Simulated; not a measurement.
# MnC2N2S2, PBEsol with spin-orbit coupling: a self-consistent calculation at fixed positions

Program: an electronic-structure code (development build), plane waves with its own PAW datasets. The cell is a known structure type with other elements put in, at an estimated volume. It was generated, and needn't be a real material.

## Input

Lengths are in Å, energies in eV and positions fractional. Keys for the starting density, mixing and convergence are left out.

```yaml
crystal:
  lattice:
    - [0.0, 3.75171021, 0.0]
    - [5.32879239, -1.8758551, 0.0]
    - [1.60450247, 0.0, -5.97222787]
  atoms:
    - { symbol: Mn, position: [0.0, 0.0, 0.0], spin: 4.5, spin_axis: [0.25946, 0.0, -0.96575] }
    - { symbol: C, position: [0.75861, 0.51722, 0.778] }
    - { symbol: C, position: [0.24139, 0.48278, 0.222] }
    - { symbol: "N", position: [0.85963, 0.71926, 0.82342] }
    - { symbol: "N", position: [0.14037, 0.28074, 0.17658] }
    - { symbol: S, position: [0.6103, 0.2206, 0.7332] }
    - { symbol: S, position: [0.3897, 0.7794, 0.2668] }
kpoints:
  mp_grid: { grid: [5, 4, 3], shift: [0.0, 0.5, 0.0] }
magnetization:
  noncollinear: true
  spin_orbit: true
scf:
  occupations: { method: fermi_dirac, width: 0.1196 }
hamiltonian:
  pseudopotentials: { kind: paw_fr }
  xc: pbesol
basis:
  ecutwfc: 420
```

## Result

- Free energy: -6887.9030 eV per cell, -983.9861 eV per atom (its zero depends on the PAW datasets)
- Energy extrapolated to zero smearing: -6887.8889 eV per cell
- Valence electrons: 45
- k-points at the start of the run: 30
- Spin: spinor wavefunctions
- Total spin moment of the cell: about (4.6, 0.0, -1.8) μB

Electrons near each atom are the smooth valence density's integral over a sphere (radii in Å: Mn 1.40, C 1.06, N 1.02, S 1.32). The spheres may overlap, only waves up to 11 Å⁻¹ are summed, and the values aren't ionic charges. The spin moments are the program's own, under a smooth weight round each atom that overlaps its neighbours', so an atom can show some of a neighbour's spin and they needn't add up to the total.

| Atom | Electrons | Spin moment (x, y, z), μB |
|---|---|---|
| Mn 1 | 14.24 | 3.68, 0.00, -1.47 |
| C 2 | 4.74 | 0.08, 0.00, -0.03 |
| C 3 | 4.74 | 0.08, 0.00, -0.03 |
| N 4 | 5.31 | 0.17, 0.00, -0.07 |
| N 5 | 5.31 | 0.17, 0.00, -0.07 |
| S 6 | 5.62 | 0.11, 0.00, -0.04 |
| S 7 | 5.62 | 0.11, 0.00, -0.04 |

Long-wave Fourier components of the smooth valence density, as its integral over the cell times exp(-iG·r), in electrons:

| h k l | d, Å | Re | Im |
|---|---|---|---|
| 0 0 1 | 5.972 | 17.5 | 0.00 |
| 0 1 0 | 5.146 | 6.47 | 0.00 |
| 0 1 1 | 4.522 | 10.5 | 0.00 |
| 1 0 0 | 3.525 | 11.3 | 0.00 |
| 1 -1 0 | 3.525 | 11.3 | 0.00 |
| 0 1 -1 | 3.478 | 10.3 | 0.00 |
| 1 0 1 | 3.161 | 0.11 | 0.00 |
| 1 -1 -1 | 3.161 | 0.11 | 0.00 |
| 0 0 2 | 2.986 | -2.73 | 0.00 |
| 0 1 2 | 2.934 | 7.77 | 0.00 |
| 1 0 -1 | 2.924 | 24.3 | 0.00 |
| 1 -1 1 | 2.924 | 24.3 | 0.00 |
| 0 2 1 | 2.623 | 12.5 | 0.00 |
| 0 2 0 | 2.573 | 3.69 | 0.00 |

This state isn't known to be the ground state.
